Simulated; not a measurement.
# Sr2Ru2O4, PBE with spin-orbit coupling: a self-consistent calculation at fixed positions

Program: an electronic-structure code (development build), plane waves with its own PAW datasets. The cell is a known structure type with other elements put in, at an estimated volume. It was generated, and needn't be a real material.

## Input

Lengths are in Å, energies in eV and positions fractional. Keys for the starting density, mixing and convergence are left out.

```yaml
crystal:
  lattice:
    - [3.623489, 0.0, 0.0]
    - [1.811745, -8.278069, 0.0]
    - [0.0, 0.0, -3.961452]
  atoms:
    - { symbol: Sr, position: [0.331, 0.338, 0.75] }
    - { symbol: Sr, position: [0.669, 0.662, 0.25] }
    - { symbol: Ru, position: [0.061, 0.878, 0.75], spin: 2, spin_axis: [0.0, 0.0, -1.0] }
    - { symbol: Ru, position: [0.939, 0.122, 0.25], spin: 2, spin_axis: [0.0, 0.0, -1.0] }
    - { symbol: O, position: [0.945, 0.11, 0.75] }
    - { symbol: O, position: [0.055, 0.89, 0.25] }
    - { symbol: O, position: [0.181, 0.638, 0.75] }
    - { symbol: O, position: [0.819, 0.362, 0.25] }
kpoints:
  mp_grid: { grid: [5, 2, 5], shift: [0.0, 0.5, 0.5] }
magnetization:
  noncollinear: true
  spin_orbit: true
scf:
  occupations: { method: fermi_dirac }
hamiltonian:
  pseudopotentials: { kind: paw_fr }
  xc: pbe
basis:
  ecutwfc: 420
```

## Result

- Free energy: -21121.6560 eV per cell, -2640.2070 eV per atom (its zero depends on the PAW datasets)
- Energy extrapolated to zero smearing: -21121.5733 eV per cell
- Valence electrons: 76
- k-points at the start of the run: 15
- Spin: spinor wavefunctions
- Total spin moment of the cell: about (0.0, 0.0, -2.8) μB

Electrons near each atom are the smooth valence density's integral over a sphere (radii in Å: Sr 1.40, Ru 1.40, O 0.95). The spheres may overlap, only waves up to 11 Å⁻¹ are summed, and the values aren't ionic charges. The spin moments are the program's own, under a smooth weight round each atom that overlaps its neighbours', so an atom can show some of a neighbour's spin and they needn't add up to the total.

| Atom | Electrons | Spin moment (x, y, z), μB |
|---|---|---|
| Sr 1 | 8.13 | 0.00, 0.00, 0.00 |
| Sr 2 | 8.13 | 0.00, 0.00, 0.00 |
| Ru 3 | 15.64 | 0.00, 0.00, -0.99 |
| Ru 4 | 15.64 | 0.00, 0.00, -0.99 |
| O 5 | 5.81 | 0.00, 0.00, -0.31 |
| O 6 | 5.81 | 0.00, 0.00, -0.31 |
| O 7 | 5.66 | 0.00, 0.00, -0.14 |
| O 8 | 5.66 | 0.00, 0.00, -0.14 |

Long-wave Fourier components of the smooth valence density, as its integral over the cell times exp(-iG·r), in electrons:

| h k l | d, Å | Re | Im |
|---|---|---|---|
| 0 1 0 | 8.278 | 13.5 | 0.00 |
| 0 2 0 | 4.139 | -4.62 | 0.00 |
| 0 1 1 | 3.573 | -7.23 | 0.00 |
| 0 1 -1 | 3.573 | 7.23 | 0.00 |
| 1 0 0 | 3.540 | 27.8 | 0.00 |
| 1 1 0 | 3.540 | 27.8 | 0.00 |
| 1 2 0 | 3.029 | 13.0 | 0.00 |
| 1 -1 0 | 3.029 | 13.0 | 0.00 |
| 0 2 1 | 2.862 | -9.26 | 0.00 |
| 0 2 -1 | 2.862 | 9.26 | 0.00 |
| 0 3 0 | 2.759 | -0.41 | 0.00 |
| 1 0 1 | 2.639 | 17.9 | 0.00 |
| 1 0 -1 | 2.639 | -17.9 | 0.00 |
| 1 1 1 | 2.639 | -17.9 | 0.00 |

This state isn't known to be the ground state.
